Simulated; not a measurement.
# Ir4, PBEsol: a self-consistent calculation at fixed positions

Program: an electronic-structure code (development build), plane waves with its own PAW datasets. The cell is a known structure type with other elements put in, at an estimated volume. It was generated, and needn't be a real material.

## Input

Lengths are in Å, energies in eV and positions fractional. Keys for the starting density, mixing and convergence are left out.

```yaml
crystal:
  lattice:
    - [2.09041048, 3.54071119, 0.0]
    - [2.09041048, -3.54071119, 0.0]
    - [0.0, 0.0, -4.18174567]
  atoms:
    - { symbol: Ir, position: [0.1549, 0.8451, 0.919] }
    - { symbol: Ir, position: [0.3451, 0.6549, 0.419] }
    - { symbol: Ir, position: [0.8451, 0.1549, 0.081] }
    - { symbol: Ir, position: [0.6549, 0.3451, 0.581] }
kpoints:
  mp_grid: { grid: [5, 5, 4], shift: [0.0, 0.0, 0.5] }
magnetization:
  spin_polarized: false
scf:
  occupations: { method: fermi_dirac, width: 0.1034 }
  lower_state_search: "off"
hamiltonian:
  pseudopotentials: { kind: paw }
  xc: pbesol
basis:
  ecutwfc: 420
```

## Result

- Free energy: -47192.6724 eV per cell, -11798.1681 eV per atom (its zero depends on the PAW datasets)
- Energy extrapolated to zero smearing: -47192.6127 eV per cell
- Valence electrons: 68
- k-points at the start of the run: 18
- Spin: not polarised

Electrons near each atom are the smooth valence density's integral over a sphere (radii in Å: Ir 1.40). The spheres may overlap, only waves up to 11 Å⁻¹ are summed, and the values aren't ionic charges.

| Atom | Electrons |
|---|---|
| Ir 1 | 16.59 |
| Ir 2 | 16.59 |
| Ir 3 | 16.59 |
| Ir 4 | 16.59 |

Long-wave Fourier components of the smooth valence density, as its integral over the cell times exp(-iG·r), in electrons:

| h k l | d, Å | Re | Im |
|---|---|---|---|
| 1 -1 0 | 3.541 | -16.7 | 0.00 |
| 0 1 1 | 2.728 | 17.5 | 0.00 |
| 0 1 -1 | 2.728 | 17.5 | 0.00 |
| 1 0 1 | 2.728 | 17.5 | 0.00 |
| 1 0 -1 | 2.728 | 17.5 | 0.00 |
| 1 -1 1 | 2.702 | 16.1 | 0.00 |
| 1 -1 -1 | 2.702 | -16.1 | 0.00 |
| 0 0 2 | 2.091 | 12.9 | 0.00 |
| 1 1 0 | 2.090 | 24.6 | 0.00 |
| 1 -2 1 | 1.845 | -16.4 | 0.00 |
| 1 -2 -1 | 1.845 | -16.4 | 0.00 |
| 2 -1 1 | 1.845 | -16.4 | 0.00 |
| 2 -1 -1 | 1.845 | -16.4 | 0.00 |
| 0 1 2 | 1.808 | -13.0 | 0.00 |

This state isn't known to be the ground state.
